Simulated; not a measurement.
# Br6TiK2, a composed functional: a self-consistent calculation at fixed positions

Program: an electronic-structure code (development build), plane waves with its own PAW datasets. The cell is a known structure type with other elements put in, at an estimated volume. It was generated, and needn't be a real material.

## Input

Lengths are in Å, energies in eV and positions fractional. Keys for the starting density, mixing and convergence are left out.

```yaml
crystal:
  lattice:
    - [7.027737, 0.0, 0.0]
    - [-3.513868, 6.086204, 0.0]
    - [0.0, 0.0, 5.725484]
  atoms:
    - { symbol: Br, position: [0.156, 0.844, 0.244] }
    - { symbol: Br, position: [0.156, 0.312, 0.244] }
    - { symbol: Br, position: [0.688, 0.844, 0.244] }
    - { symbol: Br, position: [0.844, 0.156, 0.756] }
    - { symbol: Br, position: [0.312, 0.156, 0.756] }
    - { symbol: Br, position: [0.844, 0.688, 0.756] }
    - { symbol: Ti, position: [0.0, 0.0, 0.0] }
    - { symbol: K, position: [0.3333, 0.6667, 0.7] }
    - { symbol: K, position: [0.6667, 0.3333, 0.3] }
kpoints:
  mp_grid: { grid: [2, 2, 2], shift: [0, 0, 0] }
magnetization:
  spin_polarized: false
scf:
  occupations: { method: fermi_dirac }
hamiltonian:
  pseudopotentials: { kind: paw }
  xc: { preset: r2scan0, exx: 0.144 }
basis:
  ecutwfc: 500
```

## Result

The hybrid ran on the mesh above. Its free energy and density were then corrected to a 3×3×3 mesh, by adding the change that an r2SCAN run showed between the two meshes.

- Free energy: -22357.3520 eV per cell, -2484.1502 eV per atom (its zero depends on the PAW datasets)
- Valence electrons: 72
- k-points at the start of the run: 6
- Spin: not polarised

Electrons near each atom are the smooth valence density's integral over a sphere (radii in Å: Br 1.40, Ti 1.40, K 1.40). The spheres may overlap, only waves up to 11 Å⁻¹ are summed, and the values aren't ionic charges.

| Atom | Electrons |
|---|---|
| Br 1 | 6.23 |
| Br 2 | 6.23 |
| Br 3 | 6.23 |
| Br 4 | 6.23 |
| Br 5 | 6.23 |
| Br 6 | 6.23 |
| Ti 7 | 11.40 |
| K 8 | 7.80 |
| K 9 | 7.80 |

Long-wave Fourier components of the smooth valence density, as the integral over the cell of the density times exp(-iG·r), in electrons:

| h k l | d, Å | Re | Im |
|---|---|---|---|
| 1 0 0 | 6.086 | 11.2 | 0.00 |
| 0 1 0 | 6.086 | 11.2 | 0.00 |
| 1 -1 0 | 6.086 | 11.2 | 0.00 |
| 0 0 1 | 5.726 | 6.83 | 0.00 |
| 0 1 1 | 4.170 | 7.10 | 0.00 |
| 0 1 -1 | 4.170 | 14.7 | 0.00 |
| 1 0 1 | 4.170 | 14.7 | 0.00 |
| 1 0 -1 | 4.170 | 7.10 | 0.00 |
| 1 -1 1 | 4.170 | 7.11 | 0.00 |
| 1 -1 -1 | 4.170 | 14.7 | 0.00 |
| 1 1 0 | 3.514 | 12.2 | 0.00 |
| 1 -2 0 | 3.514 | 12.2 | 0.00 |
| 2 -1 0 | 3.514 | 12.2 | 0.00 |
| 2 0 0 | 3.043 | -6.60 | 0.00 |

This state isn't known to be the ground state.
